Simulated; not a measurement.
# BeK2Br6, r2SCAN: a self-consistent calculation at fixed positions

Program: an electronic-structure code (development build), plane waves with its own PAW datasets. The cell is a known structure type with other elements put in, at an estimated volume. It was generated, and needn't be a real material.

## Input

Lengths are in Å, energies in eV and positions fractional. Keys for the starting density, mixing and convergence are left out.

```yaml
crystal:
  lattice:
    - [0.0, 7.137643, 0.0]
    - [7.137643, 0.0, 0.0]
    - [3.568821, 3.568821, -5.04712]
  atoms:
    - { symbol: Be, position: [0.0, 0.0, 0.0] }
    - { symbol: K, position: [0.25, 0.75, 0.5] }
    - { symbol: K, position: [0.75, 0.25, 0.5] }
    - { symbol: Br, position: [0.25, 0.25, 0.5] }
    - { symbol: Br, position: [0.75, 0.75, 0.5] }
    - { symbol: Br, position: [0.251, 0.251, 0.0] }
    - { symbol: Br, position: [0.251, 0.749, 0.0] }
    - { symbol: Br, position: [0.749, 0.749, 0.0] }
    - { symbol: Br, position: [0.749, 0.251, 0.0] }
kpoints:
  mp_grid: { grid: [3, 3, 4], shift: [0.5, 0.5, 0.5] }
magnetization:
  spin_polarized: false
scf:
  occupations: { method: gaussian, width: 0.0202 }
  lower_state_search: "off"
hamiltonian:
  pseudopotentials: { kind: paw }
  xc: r2scan
basis:
  ecutwfc: 500
```

## Result

- Free energy: -19944.3013 eV per cell, -2216.0335 eV per atom (its zero depends on the PAW datasets)
- Energy extrapolated to zero smearing: -19944.2969 eV per cell
- Valence electrons: 62
- k-points at the start of the run: 12
- Spin: not polarised

Electrons near each atom are the smooth valence density's integral over a sphere (radii in Å: Be 1.31, K 1.40, Br 1.40). The spheres may overlap, only waves up to 11 Å⁻¹ are summed, and the values aren't ionic charges.

| Atom | Electrons |
|---|---|
| Be 1 | 1.37 |
| K 2 | 7.79 |
| K 3 | 7.79 |
| Br 4 | 5.99 |
| Br 5 | 5.99 |
| Br 6 | 6.00 |
| Br 7 | 6.00 |
| Br 8 | 6.00 |
| Br 9 | 6.00 |

Long-wave Fourier components of the smooth valence density, as its integral over the cell times exp(-iG·r), in electrons:

| h k l | d, Å | Re | Im |
|---|---|---|---|
| 0 1 1 | 5.828 | 1.14 | 0.00 |
| 1 0 1 | 5.828 | 1.14 | 0.00 |
| 0 1 0 | 5.828 | 1.14 | 0.00 |
| 1 0 0 | 5.828 | 1.14 | 0.00 |
| 0 0 1 | 5.047 | -2.45 | 0.00 |
| 1 1 1 | 5.047 | -2.48 | 0.00 |
| 1 -1 0 | 5.047 | -2.48 | 0.00 |
| 1 1 2 | 3.569 | 4.61 | 0.00 |
| 1 1 0 | 3.569 | 4.61 | 0.00 |
| 1 -1 1 | 3.569 | 4.61 | 0.00 |
| 1 -1 -1 | 3.569 | 4.61 | 0.00 |
| 0 2 1 | 3.569 | 4.58 | 0.00 |
| 2 0 1 | 3.569 | 4.58 | 0.00 |
| 0 1 2 | 3.043 | 0.30 | 0.00 |

This state isn't known to be the ground state.
